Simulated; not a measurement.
# F4S4Hg6, r2SCAN: a self-consistent calculation at fixed positions

Program: an electronic-structure code (development build), plane waves with its own PAW datasets. The cell is a slab in vacuum. It was generated, and needn't be a real material.

## Input

Lengths are in Å, energies in eV and positions fractional. Keys for the starting density, mixing and convergence are left out.

```yaml
crystal:
  lattice:
    - [7.153015, 0.0, 0.0]
    - [-2.41083, 6.685761, 0.0]
    - [0.0, 0.0, 13.59648]
  atoms:
    - { symbol: F, position: [0.785909, 0.74424, 0.26542] }
    - { symbol: F, position: [0.010901, 0.50918, 0.419317] }
    - { symbol: F, position: [0.173738, 0.244549, 0.246926] }
    - { symbol: F, position: [0.966078, 0.368982, 0.013543] }
    - { symbol: S, position: [0.492065, 0.524165, 0.038663] }
    - { symbol: S, position: [0.297579, 0.769009, 0.188215] }
    - { symbol: S, position: [0.667799, 0.170551, 0.228841] }
    - { symbol: S, position: [0.526366, 0.407275, 0.425501] }
    - { symbol: Hg, position: [0.855796, 0.1451, 0.376547] }
    - { symbol: Hg, position: [0.434815, 0.550332, 0.321546] }
    - { symbol: Hg, position: [0.265588, 0.187664, 0.028298] }
    - { symbol: Hg, position: [0.979027, 0.554553, 0.185] }
    - { symbol: Hg, position: [0.199102, 0.939835, 0.341952] }
    - { symbol: Hg, position: [0.781107, 0.013682, 0.123512] }
kpoints:
  mp_grid: { grid: [3, 3, 1], shift: [0.5, 0.5, 0.0] }
magnetization:
  spin_polarized: false
scf:
  occupations: { method: fermi_dirac }
  lower_state_search: "off"
hamiltonian:
  pseudopotentials: { kind: paw }
  xc: r2scan
basis:
  ecutwfc: 500
```

## Result

- Free energy: -89817.6303 eV per cell, -6415.5450 eV per atom (its zero depends on the PAW datasets)
- Energy extrapolated to zero smearing: -89817.4989 eV per cell
- Valence electrons: 172
- k-points at the start of the run: 5
- Spin: not polarised

Electrons near each atom are the smooth valence density's integral over a sphere (radii in Å: F 0.96, S 1.32, Hg 1.40). The spheres may overlap, only waves up to 11 Å⁻¹ are summed, and the values aren't ionic charges.

| Atom | Electrons |
|---|---|
| F 1 | 6.63 |
| F 2 | 6.58 |
| F 3 | 6.63 |
| F 4 | 6.59 |
| S 5 | 5.00 |
| S 6 | 5.23 |
| S 7 | 5.42 |
| S 8 | 5.62 |
| Hg 9 | 18.34 |
| Hg 10 | 18.84 |
| Hg 11 | 18.40 |
| Hg 12 | 18.46 |
| Hg 13 | 18.34 |
| Hg 14 | 18.60 |

Long-wave Fourier components of the smooth valence density, as its integral over the cell times exp(-iG·r), in electrons:

| h k l | d, Å | Re | Im |
|---|---|---|---|
| 0 0 1 | 13.597 | 11.5 | -115 |
| 0 0 2 | 6.798 | -17.4 | 13.7 |
| 1 0 0 | 6.729 | 23.7 | -6.30 |
| 0 1 0 | 6.686 | 0.07 | -20.1 |
| 1 0 1 | 6.031 | 4.22 | -19.7 |
| 1 0 -1 | 6.031 | 2.11 | 14.2 |
| 0 1 1 | 6.000 | 4.90 | -13.1 |
| 0 1 -1 | 6.000 | 2.92 | -11.8 |
| 1 -1 0 | 5.834 | 8.34 | 15.6 |
| 1 -1 1 | 5.362 | 18.4 | 1.50 |
| 1 -1 -1 | 5.362 | -4.81 | 2.25 |
| 1 0 2 | 4.782 | 11.5 | -12.3 |
| 1 0 -2 | 4.782 | -17.9 | 0.97 |
| 0 1 2 | 4.767 | 5.98 | -30.5 |

This state isn't known to be the ground state.
